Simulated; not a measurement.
# As8Os4, r2SCAN: a self-consistent calculation at fixed positions

Program: an electronic-structure code (development build), plane waves with its own PAW datasets. The cell is a known structure type with other elements put in, at an estimated volume. It was generated, and needn't be a real material.

## Input

Lengths are in Å, energies in eV and positions fractional. Keys for the starting density, mixing and convergence are left out.

```yaml
crystal:
  lattice:
    - [5.624742, 0.0, 0.0]
    - [0.0, 5.624742, 0.0]
    - [0.0, 0.0, 5.624742]
  atoms:
    - { symbol: As, position: [0.3729, 0.3729, 0.3729] }
    - { symbol: As, position: [0.1271, 0.6271, 0.8729] }
    - { symbol: As, position: [0.8729, 0.1271, 0.6271] }
    - { symbol: As, position: [0.6271, 0.8729, 0.1271] }
    - { symbol: As, position: [0.6271, 0.6271, 0.6271] }
    - { symbol: As, position: [0.8729, 0.3729, 0.1271] }
    - { symbol: As, position: [0.1271, 0.8729, 0.3729] }
    - { symbol: As, position: [0.3729, 0.1271, 0.8729] }
    - { symbol: Os, position: [0.0, 0.0, 0.0] }
    - { symbol: Os, position: [0.5, 0.0, 0.5] }
    - { symbol: Os, position: [0.5, 0.5, 0.0] }
    - { symbol: Os, position: [0.0, 0.5, 0.5] }
kpoints:
  mp_grid: { grid: [3, 3, 3], shift: [0.5, 0.5, 0.5] }
magnetization:
  spin_polarized: false
scf:
  occupations: { method: fermi_dirac }
  lower_state_search: "off"
hamiltonian:
  pseudopotentials: { kind: paw }
  xc: r2scan
basis:
  ecutwfc: 500
```

## Result

- Free energy: -84500.5702 eV per cell, -7041.7142 eV per atom (its zero depends on the PAW datasets)
- Energy extrapolated to zero smearing: -84500.4475 eV per cell
- Valence electrons: 184
- k-points at the start of the run: 4
- Spin: not polarised

Electrons near each atom are the smooth valence density's integral over a sphere (radii in Å: As 1.40, Os 1.40). The spheres may overlap, only waves up to 11 Å⁻¹ are summed, and the values aren't ionic charges.

| Atom | Electrons |
|---|---|
| As 1 | 14.81 |
| As 2 | 14.81 |
| As 3 | 14.81 |
| As 4 | 14.81 |
| As 5 | 14.81 |
| As 6 | 14.81 |
| As 7 | 14.81 |
| As 8 | 14.81 |
| Os 9 | 15.77 |
| Os 10 | 15.77 |
| Os 11 | 15.77 |
| Os 12 | 15.77 |

Long-wave Fourier components of the smooth valence density, as the integral over the cell of the density times exp(-iG·r), in electrons:

| h k l | d, Å | Re | Im |
|---|---|---|---|
| 1 1 1 | 3.247 | 11.0 | 0.00 |
| 1 1 -1 | 3.247 | 11.0 | 0.00 |
| 1 -1 1 | 3.247 | 11.0 | 0.00 |
| 1 -1 -1 | 3.247 | 11.0 | 0.00 |
| 0 0 2 | 2.812 | 32.3 | 0.00 |
| 0 2 0 | 2.812 | 32.3 | 0.00 |
| 2 0 0 | 2.812 | 32.3 | 0.00 |
| 0 2 1 | 2.515 | 50.7 | 0.00 |
| 0 2 -1 | 2.515 | -50.7 | 0.00 |
| 1 0 2 | 2.515 | 50.7 | 0.00 |
| 1 0 -2 | 2.515 | -50.7 | 0.00 |
| 2 1 0 | 2.515 | 50.7 | 0.00 |
| 2 -1 0 | 2.515 | -50.7 | 0.00 |
| 1 2 1 | 2.296 | -32.7 | 0.00 |

This state isn't known to be the ground state.
